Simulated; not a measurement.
# Br4Zr2Nb2, a composed functional: a self-consistent calculation at fixed positions

Program: an electronic-structure code (development build), plane waves with its own PAW datasets. The cell is a known structure type with other elements put in, then strained and with its atoms displaced. It was generated, and needn't be a real material.

## Input

Lengths are in Å, energies in eV and positions fractional. Keys for the starting density, mixing and convergence are left out.

```yaml
crystal:
  lattice:
    - [1.852795, 3.204006, 0.02325]
    - [-1.835915, 3.19426, 0.019227]
    - [0.015581, 0.094976, 14.559537]
  atoms:
    - { symbol: Br, position: [0.328997, 0.32988, 0.126256] }
    - { symbol: Br, position: [0.664507, 0.67333, 0.631532] }
    - { symbol: Br, position: [0.34608, 0.327543, 0.371594] }
    - { symbol: Br, position: [0.66239, 0.673269, 0.872533] }
    - { symbol: Zr, position: [0.991709, 0.018773, 0.99861] }
    - { symbol: Zr, position: [0.995119, 0.006667, 0.497452] }
    - { symbol: Nb, position: [0.998176, 0.006651, 0.249778] }
    - { symbol: Nb, position: [0.991616, 0.999835, 0.74939] }
kpoints:
  mp_grid: { grid: [6, 6, 2], shift: [0.5, 0.0, 0.5] }
magnetization:
  spin_polarized: false
scf:
  occupations: { method: fermi_dirac }
  lower_state_search: "off"
hamiltonian:
  pseudopotentials: { kind: paw }
  xc: { exchange: { b88: 0.9, rpw86: 0.1 }, correlation: lda }
basis:
  ecutwfc: 420
```

## Result

- Free energy: -29065.4664 eV per cell, -3633.1833 eV per atom (its zero depends on the PAW datasets)
- Energy extrapolated to zero smearing: -29065.2849 eV per cell
- Valence electrons: 78
- k-points at the start of the run: 36
- Spin: not polarised

Electrons near each atom are the smooth valence density's integral over a sphere (radii in Å: Br 1.40, Zr 1.40, Nb 1.40). The spheres may overlap, only waves up to 11 Å⁻¹ are summed, and the values aren't ionic charges.

| Atom | Electrons |
|---|---|
| Br 1 | 6.34 |
| Br 2 | 6.34 |
| Br 3 | 6.35 |
| Br 4 | 6.35 |
| Zr 5 | 10.11 |
| Zr 6 | 10.08 |
| Nb 7 | 11.28 |
| Nb 8 | 11.30 |

Long-wave Fourier components of the smooth valence density, as its integral over the cell times exp(-iG·r), in electrons:

| h k l | d, Å | Re | Im |
|---|---|---|---|
| 0 0 1 | 14.559 | 0.16 | 0.04 |
| 0 0 2 | 7.279 | -3.09 | 0.41 |
| 0 0 3 | 4.853 | 0.47 | -0.50 |
| 0 0 4 | 3.640 | 16.2 | 1.10 |
| 1 0 0 | 3.203 | 20.7 | 1.04 |
| 1 1 0 | 3.199 | 20.8 | -0.27 |
| 0 1 0 | 3.188 | 21.2 | -1.28 |
| 1 0 1 | 3.134 | -7.61 | -0.04 |
| 1 1 1 | 3.133 | 6.64 | -0.64 |
| 1 0 -1 | 3.123 | 7.79 | 0.08 |
| 0 1 1 | 3.118 | -8.05 | -0.46 |
| 1 1 -1 | 3.116 | -7.01 | -0.34 |
| 0 1 -1 | 3.111 | 7.78 | -0.41 |
| 1 1 2 | 2.943 | -1.60 | 0.00 |

This state isn't known to be the ground state.
